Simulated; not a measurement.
# O4Se4TiGd4, PBE: a self-consistent calculation at fixed positions

Program: an electronic-structure code (development build), plane waves with its own PAW datasets. The cell is strained, with displaced atoms. It was generated, and needn't be a real material.

## Input

Lengths are in Å, energies in eV and positions fractional. Keys for the starting density, mixing and convergence are left out.

```yaml
crystal:
  lattice:
    - [-0.031472, 3.837212, -0.10767]
    - [7.959822, -1.984662, 0.152974]
    - [-3.566364, 2.19248, -8.723988]
  atoms:
    - { symbol: O, position: [0.293194, 0.050669, 0.434171] }
    - { symbol: O, position: [0.6923, 0.950525, 0.600253] }
    - { symbol: Se, position: [0.644146, 0.232677, 0.004515] }
    - { symbol: Se, position: [0.413614, 0.785516, 0.996023] }
    - { symbol: Se, position: [0.105332, 0.624024, 0.413247] }
    - { symbol: Se, position: [0.903879, 0.409827, 0.636048] }
    - { symbol: Ti, position: [0.010564, 0.02816, 0.00643] }
    - { symbol: Gd, position: [0.47266, 0.297036, 0.3425] }
    - { symbol: Gd, position: [0.489715, 0.702123, 0.666486] }
    - { symbol: O, position: [0.965812, 0.113626, 0.219104] }
    - { symbol: O, position: [0.939336, 0.873622, 0.789533] }
    - { symbol: Gd, position: [0.728594, 0.859076, 0.309915] }
    - { symbol: Gd, position: [0.173629, 0.150417, 0.708163] }
kpoints:
  mp_grid: { grid: [5, 3, 2], shift: [0.0, 0.5, 0.5] }
magnetization:
  spin_polarized: false
scf:
  occupations: { method: fermi_dirac }
  lower_state_search: "off"
hamiltonian:
  pseudopotentials: { kind: paw }
  xc: pbe
basis:
  ecutwfc: 420
```

## Result

- Free energy: -63966.1083 eV per cell, -4920.4699 eV per atom (its zero depends on the PAW datasets)
- Energy extrapolated to zero smearing: -63964.4936 eV per cell
- Valence electrons: 172
- k-points at the start of the run: 15
- Spin: not polarised

Electrons near each atom are the smooth valence density's integral over a sphere (radii in Å: O 0.95, Se 1.40, Ti 1.40, Gd 1.40). The spheres may overlap, only waves up to 11 Å⁻¹ are summed, and the values aren't ionic charges.

| Atom | Electrons |
|---|---|
| O 1 | 5.60 |
| O 2 | 5.59 |
| Se 3 | 15.17 |
| Se 4 | 15.03 |
| Se 5 | 15.11 |
| Se 6 | 15.09 |
| Ti 7 | 11.46 |
| Gd 8 | 15.80 |
| Gd 9 | 15.94 |
| O 10 | 5.71 |
| O 11 | 5.66 |
| Gd 12 | 15.73 |
| Gd 13 | 15.78 |

Long-wave Fourier components of the smooth valence density, as its integral over the cell times exp(-iG·r), in electrons:

| h k l | d, Å | Re | Im |
|---|---|---|---|
| 0 0 1 | 8.615 | -16.8 | 5.24 |
| 0 1 0 | 7.314 | 21.8 | 0.05 |
| 0 1 -1 | 7.110 | 24.7 | -1.48 |
| 0 1 1 | 4.737 | 20.1 | -8.99 |
| 0 1 -2 | 4.573 | 5.80 | 0.33 |
| 0 0 2 | 4.308 | 2.03 | 0.25 |
| 0 2 -1 | 3.969 | -20.4 | 0.05 |
| 1 -1 1 | 3.738 | -10.5 | 2.75 |
| 1 0 0 | 3.663 | -3.76 | 3.34 |
| 0 2 0 | 3.657 | -27.3 | -1.17 |
| 1 0 1 | 3.597 | -1.96 | 13.6 |
| 0 2 -2 | 3.555 | 5.41 | 0.67 |
| 1 -1 0 | 3.510 | 0.77 | 11.2 |
| 1 -1 2 | 3.354 | -16.2 | -2.97 |

This state isn't known to be the ground state.
